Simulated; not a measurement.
# Fe4Sb4S4, PBE: a self-consistent calculation at fixed positions

Program: an electronic-structure code (development build), plane waves with its own PAW datasets. The cell is a slab in vacuum. It was generated, and needn't be a real material.

## Input

Lengths are in Å, energies in eV and positions fractional. Keys for the starting density, mixing and convergence are left out.

```yaml
crystal:
  lattice:
    - [6.1947, 0.0, 0.0]
    - [2.702581, -5.792578, 0.0]
    - [0.0, 0.0, 18.274075]
  atoms:
    - { symbol: Fe, position: [0.718142, 0.256999, 0.298317], spin: 4.0 }
    - { symbol: Fe, position: [0.309581, 0.17357, 0.134552], spin: 4.0 }
    - { symbol: Fe, position: [0.267171, 0.678725, 0.276908], spin: -4.0 }
    - { symbol: Fe, position: [0.695469, 0.785248, 0.127728], spin: -4.0 }
    - { symbol: Sb, position: [0.136894, 0.134877, 0.015766] }
    - { symbol: Sb, position: [0.838062, 0.366067, 0.166722] }
    - { symbol: Sb, position: [0.837126, 0.871176, 0.23917] }
    - { symbol: Sb, position: [0.136709, 0.642256, 0.097608] }
    - { symbol: S, position: [0.625997, 0.668322, 0.018041] }
    - { symbol: S, position: [0.343583, 0.830247, 0.18646] }
    - { symbol: S, position: [0.334888, 0.342103, 0.245123] }
    - { symbol: S, position: [0.665753, 0.156546, 0.083735] }
kpoints:
  mp_grid: { grid: [3, 3, 1], shift: [0.0, 0.5, 0.0] }
magnetization:
  spin_polarized: true
scf:
  occupations: { method: fermi_dirac }
hamiltonian:
  pseudopotentials: { kind: paw }
  xc: pbe
basis:
  ecutwfc: 420
```

## Result

- Free energy: -47464.1266 eV per cell, -3955.3439 eV per atom (its zero depends on the PAW datasets)
- Energy extrapolated to zero smearing: -47463.9451 eV per cell
- Valence electrons: 148
- k-points at the start of the run: 5
- Spin: collinear
- Total spin moment of the cell: about 0.9 μB

Electrons near each atom are the smooth valence density's integral over a sphere (radii in Å: Fe 1.40, Sb 1.40, S 1.32). The spheres may overlap, only waves up to 11 Å⁻¹ are summed, and the values aren't ionic charges. The spin moments are the program's own, from other spheres that don't overlap.

| Atom | Electrons | Spin moment, μB |
|---|---|---|
| Fe 1 | 15.26 | 2.69 |
| Fe 2 | 15.94 | 1.51 |
| Fe 3 | 15.96 | -2.01 |
| Fe 4 | 16.23 | -0.90 |
| Sb 5 | 12.91 | -0.01 |
| Sb 6 | 13.12 | -0.01 |
| Sb 7 | 13.27 | -0.01 |
| Sb 8 | 12.98 | -0.02 |
| S 9 | 5.11 | -0.14 |
| S 10 | 5.58 | -0.01 |
| S 11 | 5.47 | -0.01 |
| S 12 | 5.28 | 0.00 |

Long-wave Fourier components of the smooth valence density, as the integral over the cell of the density times exp(-iG·r), in electrons:

| h k l | d, Å | Re | Im |
|---|---|---|---|
| 0 0 1 | 18.274 | 62.6 | -106 |
| 0 0 2 | 9.137 | -33.1 | -56.9 |
| 0 0 3 | 6.091 | -11.3 | 0.39 |
| 0 1 0 | 5.793 | 3.72 | 0.48 |
| 1 0 0 | 5.614 | 4.15 | 1.91 |
| 0 1 1 | 5.522 | 10.4 | 1.36 |
| 0 1 -1 | 5.522 | 3.16 | -0.95 |
| 1 0 1 | 5.366 | 13.4 | -6.61 |
| 1 0 -1 | 5.366 | -1.05 | -7.23 |
| 1 1 0 | 5.305 | 0.59 | 3.51 |
| 1 1 1 | 5.095 | -8.75 | -20.4 |
| 1 1 -1 | 5.095 | -36.0 | -5.84 |
| 0 1 2 | 4.892 | 12.0 | -9.67 |
| 0 1 -2 | 4.892 | 0.63 | -2.57 |

A later search on this cell and these settings reached a state 3.6 meV per atom lower, so the state above isn't the ground state.
